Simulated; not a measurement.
# Co2O4, r2SCAN +U: a self-consistent calculation at fixed positions

Program: an electronic-structure code (development build), plane waves with its own PAW datasets. The cell is a known structure type with other elements put in, at an estimated volume. It was generated, and needn't be a real material.

## Input

Lengths are in Å, energies in eV and positions fractional. Keys for the starting density, mixing and convergence are left out.

```yaml
crystal:
  lattice:
    - [4.43416619, 0.0, 0.0]
    - [0.0, 4.43416619, 0.0]
    - [0.0, 0.0, 2.91480658]
  symmetry: { detect: false, time_reversal: true }
  atoms:
    - { symbol: Co, position: [0.0, 0.0, 0.0], spin: 5.0 }
    - { symbol: Co, position: [0.5, 0.5, 0.5], spin: 5.0 }
    - { symbol: O, position: [0.304, 0.304, 0.0] }
    - { symbol: O, position: [0.696, 0.696, 0.0] }
    - { symbol: O, position: [0.804, 0.196, 0.5] }
    - { symbol: O, position: [0.196, 0.804, 0.5] }
kpoints:
  mp_grid: { grid: [4, 4, 6], shift: [0.5, 0.5, 0.0] }
magnetization:
  spin_polarized: true
scf:
  occupations: { method: fermi_dirac }
hamiltonian:
  pseudopotentials: { kind: paw }
  xc: r2scan
  hubbard:
    projectors: all-electron-ortho-atomic
    sites: [{ species: Co, l: d, u_eff: 6.62 }]
basis:
  ecutwfc: 500
```

## Result

- Free energy: -12526.2650 eV per cell, -2087.7108 eV per atom (its zero depends on the PAW datasets)
- Energy extrapolated to zero smearing: -12526.2046 eV per cell
- Valence electrons: 58
- k-points at the start of the run: 48
- Spin: collinear
- Total spin moment of the cell: about 2.0 μB

Electrons near each atom are the smooth valence density's integral over a sphere (radii in Å: Co 1.39, O 0.95). The spheres may overlap, only waves up to 11 Å⁻¹ are summed, and the values aren't ionic charges. The spin moments are the program's own, from other spheres that don't overlap.

| Atom | Electrons | Spin moment, μB |
|---|---|---|
| Co 1 | 17.60 | 2.05 |
| Co 2 | 17.60 | 2.05 |
| O 3 | 5.63 | -0.58 |
| O 4 | 5.63 | -0.58 |
| O 5 | 5.63 | -0.58 |
| O 6 | 5.63 | -0.58 |

Long-wave Fourier components of the smooth valence density, as the integral over the cell of the density times exp(-iG·r), in electrons:

| h k l | d, Å | Re | Im |
|---|---|---|---|
| 1 1 0 | 3.135 | 27.1 | 0.00 |
| 1 -1 0 | 3.135 | 27.1 | 0.00 |
| 0 1 1 | 2.436 | 16.9 | 0.00 |
| 0 1 -1 | 2.436 | 16.9 | 0.00 |
| 1 0 1 | 2.436 | 16.9 | 0.00 |
| 1 0 -1 | 2.436 | 16.9 | 0.00 |
| 0 2 0 | 2.217 | 10.2 | 0.00 |
| 2 0 0 | 2.217 | 10.2 | 0.00 |
| 1 1 1 | 2.135 | -11.5 | 0.00 |
| 1 1 -1 | 2.135 | -11.5 | 0.00 |
| 1 -1 1 | 2.135 | 11.5 | 0.00 |
| 1 -1 -1 | 2.135 | 11.5 | 0.00 |
| 1 2 0 | 1.983 | 7.04 | 0.00 |
| 1 -2 0 | 1.983 | -7.04 | 0.00 |

This state isn't known to be the ground state.
